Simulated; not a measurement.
# CaO3B, r2SCAN: a self-consistent calculation at fixed positions

Program: an electronic-structure code (development build), plane waves with its own PAW datasets. The cell is a known structure type with other elements put in, at an estimated volume. It was generated, and needn't be a real material.

## Input

Lengths are in Å, energies in eV and positions fractional. Keys for the starting density, mixing and convergence are left out.

```yaml
crystal:
  lattice:
    - [3.375323, 0.0, 0.0]
    - [0.0, 3.375323, 0.0]
    - [0.0, 0.0, 3.375323]
  atoms:
    - { symbol: Ca, position: [0.5, 0.5, 0.5] }
    - { symbol: O, position: [0.5, 0.0, 0.0] }
    - { symbol: O, position: [0.0, 0.5, 0.0] }
    - { symbol: O, position: [0.0, 0.0, 0.5] }
    - { symbol: B, position: [0.0, 0.0, 0.0] }
kpoints:
  mp_grid: { grid: [5, 5, 5], shift: [0.0, 0.0, 0.0] }
magnetization:
  spin_polarized: false
scf:
  occupations: { method: fermi_dirac }
  lower_state_search: "off"
hamiltonian:
  pseudopotentials: { kind: paw }
  xc: r2scan
basis:
  ecutwfc: 500
```

## Result

- Free energy: -3684.8481 eV per cell, -736.9696 eV per atom (its zero depends on the PAW datasets)
- Energy extrapolated to zero smearing: -3684.8279 eV per cell
- Valence electrons: 31
- k-points at the start of the run: 10
- Spin: not polarised

Electrons near each atom are the smooth valence density's integral over a sphere (radii in Å: Ca 1.40, O 0.95, B 1.15). The spheres may overlap, only waves up to 11 Å⁻¹ are summed, and the values aren't ionic charges.

| Atom | Electrons |
|---|---|
| Ca 1 | 8.89 |
| O 2 | 5.82 |
| O 3 | 5.82 |
| O 4 | 5.82 |
| B 5 | 3.59 |

Long-wave Fourier components of the smooth valence density, as its integral over the cell times exp(-iG·r), in electrons:

| h k l | d, Å | Re | Im |
|---|---|---|---|
| 0 0 1 | 3.375 | -0.15 | 0.00 |
| 0 1 0 | 3.375 | -0.15 | 0.00 |
| 1 0 0 | 3.375 | -0.15 | 0.00 |
| 0 1 1 | 2.387 | 1.40 | 0.00 |
| 0 1 -1 | 2.387 | 1.40 | 0.00 |
| 1 0 1 | 2.387 | 1.40 | 0.00 |
| 1 0 -1 | 2.387 | 1.40 | 0.00 |
| 1 1 0 | 2.387 | 1.40 | 0.00 |
| 1 -1 0 | 2.387 | 1.40 | 0.00 |
| 1 1 1 | 1.949 | -12.0 | 0.00 |
| 1 1 -1 | 1.949 | -12.0 | 0.00 |
| 1 -1 1 | 1.949 | -12.0 | 0.00 |
| 1 -1 -1 | 1.949 | -12.0 | 0.00 |
| 0 0 2 | 1.688 | 9.72 | 0.00 |

This state isn't known to be the ground state.
